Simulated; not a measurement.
# Tb2O2Br2, a composed functional: a self-consistent calculation at fixed positions

Program: an electronic-structure code (development build), plane waves with its own PAW datasets. The cell is a known structure type with other elements put in, then strained and with its atoms displaced. It was generated, and needn't be a real material.

## Input

Lengths are in Å, energies in eV and positions fractional. Keys for the starting density, mixing and convergence are left out.

```yaml
crystal:
  lattice:
    - [3.898536, -0.025949, 0.005734]
    - [-0.025949, 3.856673, -0.023474]
    - [0.010528, -0.043096, 7.324876]
  atoms:
    - { symbol: Tb, position: [0.257268, 0.223387, 0.149426] }
    - { symbol: Tb, position: [0.795599, 0.71455, 0.816875] }
    - { symbol: O, position: [0.746124, 0.225009, 0.993308] }
    - { symbol: O, position: [0.307279, 0.78071, 0.990592] }
    - { symbol: Br, position: [0.264178, 0.248632, 0.647906] }
    - { symbol: Br, position: [0.759025, 0.799226, 0.361212] }
kpoints:
  mp_grid: { grid: [5, 5, 3], shift: [0.0, 0.0, 0.5] }
magnetization:
  spin_polarized: false
scf:
  occupations: { method: fermi_dirac }
  lower_state_search: "off"
hamiltonian:
  pseudopotentials: { kind: paw }
  xc:
    exchange: { pbe: { weight: 1.0, kappa: 1.199, mu: 0.1449 } }
    correlation: lyp
basis:
  ecutwfc: 420
```

## Result

- Free energy: -26307.0133 eV per cell, -4384.5022 eV per atom (its zero depends on the PAW datasets)
- Energy extrapolated to zero smearing: -26306.2759 eV per cell
- Valence electrons: 64
- k-points at the start of the run: 38
- Spin: not polarised

Electrons near each atom are the smooth valence density's integral over a sphere (radii in Å: Tb 1.40, O 0.95, Br 1.40). The spheres may overlap, only waves up to 11 Å⁻¹ are summed, and the values aren't ionic charges.

| Atom | Electrons |
|---|---|
| Tb 1 | 17.02 |
| Tb 2 | 16.90 |
| O 3 | 5.68 |
| O 4 | 5.70 |
| Br 5 | 6.20 |
| Br 6 | 6.15 |

Long-wave Fourier components of the smooth valence density, as its integral over the cell times exp(-iG·r), in electrons:

| h k l | d, Å | Re | Im |
|---|---|---|---|
| 0 0 1 | 7.324 | 21.1 | 2.60 |
| 1 0 0 | 3.898 | 1.20 | -0.19 |
| 0 1 0 | 3.856 | 2.33 | -0.37 |
| 0 0 2 | 3.662 | -4.59 | -1.62 |
| 1 0 1 | 3.445 | -16.4 | 0.87 |
| 1 0 -1 | 3.437 | 15.1 | -5.64 |
| 0 1 -1 | 3.429 | 17.1 | 2.59 |
| 0 1 1 | 3.396 | -14.9 | -7.42 |
| 1 -1 0 | 2.760 | 16.4 | -5.93 |
| 1 1 0 | 2.723 | -18.1 | -1.05 |
| 1 0 2 | 2.673 | -25.3 | -0.23 |
| 0 1 -2 | 2.671 | 24.4 | -0.92 |
| 1 0 -2 | 2.665 | 18.5 | -5.85 |
| 0 1 2 | 2.640 | -19.4 | -6.03 |

This state isn't known to be the ground state.
